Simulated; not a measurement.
# YbHg, PBE: a self-consistent calculation at fixed positions

Program: an electronic-structure code (development build), plane waves with its own PAW datasets. The cell is a known structure type with other elements put in, then strained and with its atoms displaced. It was generated, and needn't be a real material.

## Input

Lengths are in Å, energies in eV and positions fractional. Keys for the starting density, mixing and convergence are left out.

```yaml
crystal:
  lattice:
    - [3.565779, -0.085314, -0.00246]
    - [-0.085314, 3.56579, 0.005693]
    - [-0.00246, 0.005693, 3.607998]
  atoms:
    - { symbol: Yb, position: [0.005562, 0.02608, 0.943431] }
    - { symbol: Hg, position: [0.506426, 0.484853, 0.493335] }
kpoints:
  mp_grid: { grid: [5, 5, 5], shift: [0.0, 0.0, 0.5] }
magnetization:
  spin_polarized: true
scf:
  occupations: { method: gaussian, width: 0.0202 }
hamiltonian:
  pseudopotentials: { kind: paw }
  xc: pbe
basis:
  ecutwfc: 420
```

## Result

- Free energy: -27609.3111 eV per cell, -13804.6555 eV per atom (its zero depends on the PAW datasets)
- Energy extrapolated to zero smearing: -27609.3107 eV per cell
- Valence electrons: 44
- k-points at the start of the run: 63
- Spin: collinear
- Total spin moment of the cell: about -0.1 μB

Electrons near each atom are the smooth valence density's integral over a sphere (radii in Å: Yb 1.40, Hg 1.40). The spheres may overlap, only waves up to 11 Å⁻¹ are summed, and the values aren't ionic charges. The spin moments are the program's own, from other spheres that don't overlap.

| Atom | Electrons | Spin moment, μB |
|---|---|---|
| Yb 1 | 22.13 | -0.07 |
| Hg 2 | 18.76 | -0.01 |

Long-wave Fourier components of the smooth valence density, as the integral over the cell of the density times exp(-iG·r), in electrons:

| h k l | d, Å | Re | Im |
|---|---|---|---|
| 0 0 1 | 3.608 | 2.68 | 5.73 |
| 0 1 0 | 3.563 | 3.63 | -4.31 |
| 1 0 0 | 3.563 | 3.81 | -0.06 |
| 1 -1 0 | 2.582 | 25.5 | 0.46 |
| 0 1 1 | 2.539 | 25.0 | 4.25 |
| 1 0 -1 | 2.537 | 24.2 | -6.46 |
| 1 0 1 | 2.534 | 24.5 | 4.64 |
| 0 1 -1 | 2.531 | 23.3 | -6.72 |
| 1 1 0 | 2.461 | 24.3 | -2.28 |
| 1 -1 -1 | 2.103 | 4.15 | -1.38 |
| 1 -1 1 | 2.096 | 2.93 | 6.64 |
| 1 1 1 | 2.034 | 4.22 | 1.14 |
| 1 1 -1 | 2.032 | 2.51 | -6.52 |
| 0 0 2 | 1.804 | 14.4 | 7.40 |

This state isn't known to be the ground state.
